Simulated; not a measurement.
# Ir2CB2Ce, PBE: a self-consistent calculation at fixed positions

Program: an electronic-structure code (development build), plane waves with its own PAW datasets. The cell is strained, with displaced atoms. It was generated, and needn't be a real material.

## Input

Lengths are in Å, energies in eV and positions fractional. Keys for the starting density, mixing and convergence are left out.

```yaml
crystal:
  lattice:
    - [-0.006555, 3.96977, 0.004288]
    - [3.967096, -0.006555, -0.00137]
    - [1.982113, 1.975839, -5.309249]
  atoms:
    - { symbol: Ir, position: [0.748209, 0.238998, 0.504417] }
    - { symbol: Ir, position: [0.262024, 0.76433, 0.485234] }
    - { symbol: C, position: [0.011005, 0.995569, 0.994587] }
    - { symbol: B, position: [0.139326, 0.136978, 0.705472] }
    - { symbol: B, position: [0.847312, 0.860967, 0.289374] }
    - { symbol: Ce, position: [0.490378, 0.4875, 0.009336] }
kpoints:
  mp_grid: { grid: [5, 5, 4], shift: [0.0, 0.0, 0.5] }
magnetization:
  spin_polarized: false
scf:
  occupations: { method: fermi_dirac }
hamiltonian:
  pseudopotentials: { kind: paw }
  xc: pbe
basis:
  ecutwfc: 420
```

## Result

- Free energy: -31012.2619 eV per cell, -5168.7103 eV per atom (its zero depends on the PAW datasets)
- Energy extrapolated to zero smearing: -31012.1854 eV per cell
- Valence electrons: 56
- k-points at the start of the run: 50
- Spin: not polarised

Electrons near each atom are the smooth valence density's integral over a sphere (radii in Å: Ir 1.40, C 1.06, B 1.15, Ce 1.40). The spheres may overlap, only waves up to 11 Å⁻¹ are summed, and the values aren't ionic charges.

| Atom | Electrons |
|---|---|
| Ir 1 | 16.13 |
| Ir 2 | 16.14 |
| C 3 | 4.01 |
| B 4 | 3.26 |
| B 5 | 3.24 |
| Ce 6 | 9.25 |

Long-wave Fourier components of the smooth valence density, as its integral over the cell times exp(-iG·r), in electrons:

| h k l | d, Å | Re | Im |
|---|---|---|---|
| 0 0 1 | 5.311 | -17.6 | -1.34 |
| 1 0 0 | 3.721 | -2.16 | -0.46 |
| 0 1 1 | 3.717 | -1.74 | 0.09 |
| 1 0 1 | 3.716 | -1.53 | 0.01 |
| 0 1 0 | 3.716 | 0.94 | -0.42 |
| 1 -1 0 | 2.811 | -9.88 | 0.21 |
| 1 1 1 | 2.801 | -9.84 | 0.68 |
| 0 0 2 | 2.655 | 20.9 | 0.80 |
| 1 0 -1 | 2.645 | -1.64 | -0.82 |
| 0 1 2 | 2.642 | -4.19 | 0.23 |
| 0 1 -1 | 2.641 | -5.77 | -0.38 |
| 1 0 2 | 2.639 | -2.08 | 0.10 |
| 1 -1 -1 | 2.486 | 20.3 | -1.03 |
| 1 -1 1 | 2.482 | 20.4 | -0.20 |

This state isn't known to be the ground state.
